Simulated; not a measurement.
# Rh4Ti4As4, PBE: a self-consistent calculation at fixed positions

Program: an electronic-structure code (development build), plane waves with its own PAW datasets. The cell is strained, with displaced atoms. It was generated, and needn't be a real material.

## Input

Lengths are in Å, energies in eV and positions fractional. Keys for the starting density, mixing and convergence are left out.

```yaml
crystal:
  lattice:
    - [6.391335, -0.036822, -0.109075]
    - [-0.022184, 3.77575, -0.004251]
    - [-0.127226, -0.008231, 7.327357]
  atoms:
    - { symbol: Rh, position: [0.878201, 0.199897, 0.058531] }
    - { symbol: Rh, position: [0.675781, 0.76133, 0.595512] }
    - { symbol: Rh, position: [0.337856, 0.29384, 0.460766] }
    - { symbol: Rh, position: [0.144906, 0.797125, 0.926216] }
    - { symbol: Ti, position: [0.983199, 0.270487, 0.694715] }
    - { symbol: Ti, position: [0.519229, 0.764036, 0.192032] }
    - { symbol: Ti, position: [0.476695, 0.32728, 0.839461] }
    - { symbol: Ti, position: [0.998403, 0.749543, 0.324113] }
    - { symbol: As, position: [0.25525, 0.212764, 0.12424] }
    - { symbol: As, position: [0.269065, 0.763933, 0.647636] }
    - { symbol: As, position: [0.731514, 0.300673, 0.395245] }
    - { symbol: As, position: [0.789964, 0.777734, 0.863024] }
kpoints:
  mp_grid: { grid: [3, 5, 3], shift: [0.5, 0.0, 0.0] }
magnetization:
  spin_polarized: false
scf:
  occupations: { method: fermi_dirac }
  lower_state_search: "off"
hamiltonian:
  pseudopotentials: { kind: paw }
  xc: pbe
basis:
  ecutwfc: 420
```

## Result

- Free energy: -55041.2826 eV per cell, -4586.7736 eV per atom (its zero depends on the PAW datasets)
- Energy extrapolated to zero smearing: -55041.1832 eV per cell
- Valence electrons: 176
- k-points at the start of the run: 23
- Spin: not polarised

Electrons near each atom are the smooth valence density's integral over a sphere (radii in Å: Rh 1.40, Ti 1.40, As 1.40). The spheres may overlap, only waves up to 11 Å⁻¹ are summed, and the values aren't ionic charges.

| Atom | Electrons |
|---|---|
| Rh 1 | 16.75 |
| Rh 2 | 16.97 |
| Rh 3 | 16.58 |
| Rh 4 | 17.05 |
| Ti 5 | 11.15 |
| Ti 6 | 10.90 |
| Ti 7 | 11.00 |
| Ti 8 | 10.88 |
| As 9 | 14.78 |
| As 10 | 14.91 |
| As 11 | 14.64 |
| As 12 | 15.42 |

Long-wave Fourier components of the smooth valence density, as the integral over the cell of the density times exp(-iG·r), in electrons:

| h k l | d, Å | Re | Im |
|---|---|---|---|
| 0 0 1 | 7.324 | 1.20 | 9.32 |
| 1 0 0 | 6.388 | 5.36 | -0.30 |
| 1 0 -1 | 4.899 | 17.9 | -5.80 |
| 1 0 1 | 4.734 | 16.5 | -1.59 |
| 0 1 0 | 3.776 | 2.71 | 2.19 |
| 0 0 2 | 3.662 | 8.75 | -0.78 |
| 0 1 -1 | 3.359 | 33.4 | 1.06 |
| 0 1 1 | 3.352 | -8.20 | -0.56 |
| 1 -1 0 | 3.267 | 13.1 | -2.71 |
| 1 1 0 | 3.234 | 3.92 | 0.35 |
| 1 0 -2 | 3.225 | 13.4 | -5.89 |
| 2 0 0 | 3.194 | -24.2 | 9.42 |
| 1 0 2 | 3.131 | -10.7 | 3.09 |
| 1 -1 -1 | 3.001 | 4.05 | -1.18 |

This state isn't known to be the ground state.
